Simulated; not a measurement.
# Cu2CaS2, a composed functional: a self-consistent calculation at fixed positions

Program: an electronic-structure code (development build), plane waves with its own PAW datasets. The cell is strained, with displaced atoms. It was generated, and needn't be a real material.

## Input

Lengths are in Å, energies in eV and positions fractional. Keys for the starting density, mixing and convergence are left out.

```yaml
crystal:
  lattice:
    - [1.996357, 3.462349, 0.039161]
    - [-2.012092, 3.471433, 0.029749]
    - [0.015582, 0.065868, 6.541691]
  atoms:
    - { symbol: Cu, position: [0.325996, 0.359278, 0.369383], spin: 1.0 }
    - { symbol: Cu, position: [0.693223, 0.663786, 0.617003], spin: 1.0 }
    - { symbol: Ca, position: [0.00631, 0.998087, 0.003913] }
    - { symbol: S, position: [0.282545, 0.387924, 0.71899] }
    - { symbol: S, position: [0.760656, 0.593076, 0.236206] }
kpoints:
  mp_grid: { grid: [3, 3, 2], shift: [0, 0, 0] }
magnetization:
  spin_polarized: true
scf:
  occupations: { method: fermi_dirac }
hamiltonian:
  pseudopotentials: { kind: paw }
  xc:
    exchange: pbe
    correlation: pbe
    exx: { coeff: 0.153, omega: 0.291 }
basis:
  ecutwfc: 420
```

## Result

The hybrid ran on the mesh above. Its free energy and density were then corrected to a 5×5×3 mesh, by adding the change that a PBE run showed between the two meshes.

- Free energy: -16875.7037 eV per cell, -3375.1407 eV per atom (its zero depends on the PAW datasets)
- Valence electrons: 60
- k-points at the start of the run: 10
- Spin: collinear, with every site's spin moment under 0.01 μB

Electrons near each atom are the smooth valence density's integral over a sphere (radii in Å: Cu 1.40, Ca 1.40, S 1.32). The spheres may overlap, only waves up to 11 Å⁻¹ are summed, and the values aren't ionic charges.

| Atom | Electrons |
|---|---|
| Cu 1 | 18.68 |
| Cu 2 | 18.60 |
| Ca 3 | 8.46 |
| S 4 | 5.53 |
| S 5 | 5.55 |

Long-wave Fourier components of the smooth valence density, as its integral over the cell times exp(-iG·r), in electrons:

| h k l | d, Å | Re | Im |
|---|---|---|---|
| 0 0 1 | 6.541 | -17.4 | -1.36 |
| 0 1 0 | 3.477 | -16.9 | 1.06 |
| 1 1 0 | 3.466 | -13.1 | 2.18 |
| 1 0 0 | 3.463 | -6.63 | 0.60 |
| 0 0 2 | 3.270 | 0.59 | -1.98 |
| 1 1 1 | 3.088 | 29.7 | -3.18 |
| 1 0 1 | 3.079 | 0.81 | -0.15 |
| 0 1 1 | 3.078 | 4.31 | 0.79 |
| 0 1 -1 | 3.063 | 31.4 | -2.87 |
| 1 0 -1 | 3.043 | 27.6 | -1.39 |
| 1 1 -1 | 3.038 | 3.37 | 0.18 |
| 1 1 2 | 2.403 | -16.0 | 1.14 |
| 1 0 2 | 2.395 | 28.1 | 0.14 |
| 0 1 2 | 2.389 | 27.6 | 0.89 |

This state isn't known to be the ground state.
